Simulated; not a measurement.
# O2Se2La2Ru2, PBEsol +U: a self-consistent calculation at fixed positions

Program: an electronic-structure code (development build), plane waves with its own PAW datasets. The cell is a known structure type with other elements put in, at an estimated volume. It was generated, and needn't be a real material.

## Input

Lengths are in Å, energies in eV and positions fractional. Keys for the starting density, mixing and convergence are left out.

```yaml
crystal:
  lattice:
    - [4.056975, 0.0, 0.0]
    - [0.0, 4.056975, 0.0]
    - [0.0, 0.0, 8.646857]
  atoms:
    - { symbol: O, position: [0.25, 0.75, 0.0] }
    - { symbol: O, position: [0.75, 0.25, 0.0] }
    - { symbol: Se, position: [0.25, 0.25, 0.661] }
    - { symbol: Se, position: [0.75, 0.75, 0.339] }
    - { symbol: La, position: [0.25, 0.25, 0.1478] }
    - { symbol: La, position: [0.75, 0.75, 0.8522] }
    - { symbol: Ru, position: [0.25, 0.75, 0.5], spin: 2, spin_axis: [-0.81501, -0.46896, 0.34034] }
    - { symbol: Ru, position: [0.75, 0.25, 0.5], spin: 2, spin_axis: [-0.30438, -0.22931, -0.92454] }
kpoints:
  mp_grid: { grid: [5, 5, 2], shift: [0.5, 0.5, 0.5] }
magnetization:
  noncollinear: true
  spin_orbit: false
scf:
  occupations: { method: fermi_dirac }
hamiltonian:
  pseudopotentials: { kind: paw }
  xc: pbesol
  hubbard:
    projectors: all-electron-ortho-atomic
    sites: [{ species: Ru, l: d, u_eff: 1.09 }]
basis:
  ecutwfc: 420
```

## Result

- Free energy: -35933.5313 eV per cell, -4491.6914 eV per atom (its zero depends on the PAW datasets)
- Energy extrapolated to zero smearing: -35933.4697 eV per cell
- Valence electrons: 98
- k-points at the start of the run: 50
- Spin: spinor wavefunctions, with every site's spin moment under 0.01 μB

Electrons near each atom are the smooth valence density's integral over a sphere (radii in Å: O 0.95, Se 1.40, La 1.40, Ru 1.40). The spheres may overlap, only waves up to 11 Å⁻¹ are summed, and the values aren't ionic charges.

| Atom | Electrons |
|---|---|
| O 1 | 5.67 |
| O 2 | 5.67 |
| Se 3 | 15.37 |
| Se 4 | 15.37 |
| La 5 | 8.30 |
| La 6 | 8.30 |
| Ru 7 | 15.34 |
| Ru 8 | 15.34 |

Eigenvalues of the Hubbard occupation matrices (spin and orbital together):

- Ru 7 4d: 0.67 0.67 0.75 0.75 0.76 0.76 0.79 0.79 0.81 0.81
- Ru 8 4d: 0.67 0.67 0.75 0.75 0.76 0.76 0.79 0.79 0.81 0.81

Long-wave Fourier components of the smooth valence density, as its integral over the cell times exp(-iG·r), in electrons:

| h k l | d, Å | Re | Im |
|---|---|---|---|
| 0 0 1 | 8.647 | -22.9 | 0.00 |
| 0 0 2 | 4.323 | 20.5 | 0.00 |
| 0 1 1 | 3.673 | 11.9 | 0.00 |
| 0 1 -1 | 3.673 | -11.9 | 0.00 |
| 1 0 1 | 3.673 | 11.9 | 0.00 |
| 1 0 -1 | 3.673 | -11.9 | 0.00 |
| 0 1 2 | 2.958 | -26.8 | 0.00 |
| 0 1 -2 | 2.958 | 26.8 | 0.00 |
| 1 0 2 | 2.958 | -26.8 | 0.00 |
| 1 0 -2 | 2.958 | 26.8 | 0.00 |
| 0 0 3 | 2.882 | 4.26 | 0.00 |
| 1 1 0 | 2.869 | -1.16 | 0.00 |
| 1 -1 0 | 2.869 | 1.16 | 0.00 |
| 1 1 1 | 2.723 | -2.43 | 0.00 |

This state isn't known to be the ground state.
